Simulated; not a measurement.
# CeSn3, PBE: a self-consistent calculation at fixed positions

Program: an electronic-structure code (development build), plane waves with its own PAW datasets. The cell matches entry 5910151 of the Crystallography Open Database, at 1.038 times its volume per atom.

## Input

Lengths are in Å, energies in eV and positions fractional. Keys for the starting density, mixing and convergence are left out.

```yaml
crystal:
  lattice:
    - [4.770225, 0.0, 0.0]
    - [0.0, 4.770225, 0.0]
    - [0.0, 0.0, 4.770225]
  atoms:
    - { symbol: Ce, position: [0.0, 0.0, 0.0] }
    - { symbol: Sn, position: [0.0, 0.5, 0.5] }
    - { symbol: Sn, position: [0.5, 0.0, 0.5] }
    - { symbol: Sn, position: [0.5, 0.5, 0.0] }
kpoints:
  mp_grid: { grid: [4, 4, 4], shift: [0.5, 0.5, 0.5] }
magnetization:
  spin_polarized: false
scf:
  occupations: { method: cold, width: 0.026 }
  lower_state_search: "off"
hamiltonian:
  pseudopotentials: { kind: paw }
  xc: pbe
basis:
  ecutwfc: 420
```

## Result

- Free energy: -24650.3359 eV per cell, -6162.5840 eV per atom (its zero depends on the PAW datasets)
- Energy extrapolated to zero smearing: -24650.3346 eV per cell
- Valence electrons: 54
- k-points at the start of the run: 4
- Spin: not polarised

Electrons near each atom are the smooth valence density's integral over a sphere (radii in Å: Ce 1.40, Sn 1.40). The spheres may overlap, only waves up to 11 Å⁻¹ are summed, and the values aren't ionic charges.

| Atom | Electrons |
|---|---|
| Ce 1 | 9.34 |
| Sn 2 | 12.21 |
| Sn 3 | 12.21 |
| Sn 4 | 12.21 |

Long-wave Fourier components of the smooth valence density, as its integral over the cell times exp(-iG·r), in electrons:

| h k l | d, Å | Re | Im |
|---|---|---|---|
| 0 0 1 | 4.770 | -3.04 | 0.00 |
| 0 1 0 | 4.770 | -3.04 | 0.00 |
| 1 0 0 | 4.770 | -3.04 | 0.00 |
| 0 1 1 | 3.373 | -3.56 | 0.00 |
| 0 1 -1 | 3.373 | -3.56 | 0.00 |
| 1 0 1 | 3.373 | -3.56 | 0.00 |
| 1 0 -1 | 3.373 | -3.56 | 0.00 |
| 1 1 0 | 3.373 | -3.56 | 0.00 |
| 1 -1 0 | 3.373 | -3.56 | 0.00 |
| 1 1 1 | 2.754 | 26.4 | 0.00 |
| 1 1 -1 | 2.754 | 26.4 | 0.00 |
| 1 -1 1 | 2.754 | 26.4 | 0.00 |
| 1 -1 -1 | 2.754 | 26.4 | 0.00 |
| 0 0 2 | 2.385 | 22.2 | 0.00 |

This state isn't known to be the ground state.
